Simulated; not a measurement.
# Pd2Sr2, ωPBEh: a self-consistent calculation at fixed positions

Program: an electronic-structure code (development build), plane waves with its own PAW datasets. The cell is a known structure type with other elements put in, then strained and with its atoms displaced. It was generated, and needn't be a real material.

## Input

Lengths are in Å, energies in eV and positions fractional. Keys for the starting density, mixing and convergence are left out.

```yaml
crystal:
  lattice:
    - [2.36552, 4.094264, 3.0e-06]
    - [-2.379559, 4.102369, -0.007565]
    - [0.008111, -0.004679, 5.089227]
  atoms:
    - { symbol: Pd, position: [0.017044, 0.950246, 0.018855] }
    - { symbol: Pd, position: [0.01347, 0.024865, 0.541595] }
    - { symbol: Sr, position: [0.2594, 0.357088, 0.231897] }
    - { symbol: Sr, position: [0.599495, 0.670746, 0.714234] }
kpoints:
  mp_grid: { grid: [3, 3, 2], shift: [0, 0, 0] }
magnetization:
  spin_polarized: false
scf:
  occupations: { method: gaussian, width: 0.0217 }
hamiltonian:
  pseudopotentials: { kind: paw }
  xc: wpbeh
basis:
  ecutwfc: 420
```

## Result

The hybrid ran on the mesh above. Its free energy and density were then corrected to a 5×5×4 mesh, by adding the change that a PBE run showed between the two meshes.

- Free energy: -21038.9247 eV per cell, -5259.7312 eV per atom (its zero depends on the PAW datasets)
- Valence electrons: 56
- k-points at the start of the run: 10
- Spin: not polarised

Electrons near each atom are the smooth valence density's integral over a sphere (radii in Å: Pd 1.40, Sr 1.40). The spheres may overlap, only waves up to 11 Å⁻¹ are summed, and the values aren't ionic charges.

| Atom | Electrons |
|---|---|
| Pd 1 | 17.53 |
| Pd 2 | 17.57 |
| Sr 3 | 8.17 |
| Sr 4 | 8.22 |

Long-wave Fourier components of the smooth valence density, as its integral over the cell times exp(-iG·r), in electrons:

| h k l | d, Å | Re | Im |
|---|---|---|---|
| 0 0 1 | 5.089 | -0.36 | 2.02 |
| 0 1 0 | 4.113 | 20.8 | 2.79 |
| 1 0 0 | 4.101 | 22.9 | -5.33 |
| 1 1 0 | 4.098 | 22.3 | -2.53 |
| 0 1 -1 | 3.204 | 7.22 | 1.71 |
| 1 0 1 | 3.196 | -6.50 | -3.41 |
| 1 1 -1 | 3.195 | -9.00 | 2.13 |
| 0 1 1 | 3.193 | -7.11 | 6.70 |
| 1 0 -1 | 3.190 | 8.78 | 0.37 |
| 1 1 1 | 3.189 | 9.29 | 11.5 |
| 0 0 2 | 2.545 | 11.5 | -9.87 |
| 1 -1 0 | 2.373 | 23.3 | 0.15 |
| 1 2 0 | 2.371 | 22.9 | 2.74 |
| 2 1 0 | 2.364 | 22.5 | 2.60 |

This state isn't known to be the ground state.
